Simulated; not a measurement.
# S, r2SCAN: a self-consistent calculation at fixed positions

Program: an electronic-structure code (development build), plane waves with its own PAW datasets. The system is an isolated atom, molecule or cluster in a periodic box.

## Input

Lengths are in Å, energies in eV and positions fractional. Keys for the starting density, mixing and convergence are left out.

```yaml
crystal:
  lattice:
    - [10.653017, 0.0, 0.0]
    - [0.0, 9.347899, 0.0]
    - [0.0, 0.0, 10.807513]
  atoms:
    - { symbol: S, position: [0.987308, 0.942753, 0.276558] }
kpoints:
  mp_grid: { grid: [1, 1, 1], shift: [0.0, 0.0, 0.0] }
magnetization:
  spin_polarized: false
scf:
  occupations: { method: fermi_dirac }
  lower_state_search: "off"
hamiltonian:
  pseudopotentials: { kind: paw }
  xc: r2scan
basis:
  ecutwfc: 500
```

## Result

- Free energy: -901.7073 eV per cell, -901.7073 eV per atom (its zero depends on the PAW datasets)
- Energy extrapolated to zero smearing: -901.5164 eV per cell
- Valence electrons: 6
- k-points at the start of the run: 1
- Spin: not polarised

Electrons near each atom are the smooth valence density's integral over a sphere (radii in Å: S 1.32). The spheres may overlap, only waves up to 11 Å⁻¹ are summed, and the values aren't ionic charges.

| Atom | Electrons |
|---|---|
| S 1 | 4.69 |

Long-wave Fourier components of the smooth valence density, as its integral over the cell times exp(-iG·r), in electrons:

| h k l | d, Å | Re | Im |
|---|---|---|---|
| 0 0 1 | 10.807 | -0.93 | -5.51 |
| 1 0 0 | 10.653 | 5.56 | 0.44 |
| 0 1 0 | 9.348 | 5.11 | 1.92 |
| 1 0 1 | 7.587 | -0.45 | -5.18 |
| 1 0 -1 | 7.587 | -1.27 | 5.04 |
| 0 1 1 | 7.070 | 0.97 | -4.99 |
| 0 1 -1 | 7.070 | -2.56 | 4.40 |
| 1 1 0 | 7.026 | 4.59 | 2.16 |
| 1 -1 0 | 7.026 | 4.88 | -1.40 |
| 1 1 1 | 5.891 | 1.28 | -4.56 |
| 1 1 -1 | 5.891 | -2.70 | 3.89 |
| 1 -1 1 | 5.891 | -2.05 | -4.27 |
| 1 -1 -1 | 5.891 | 0.53 | 4.71 |
| 0 0 2 | 5.404 | -4.28 | 1.48 |

This state isn't known to be the ground state.
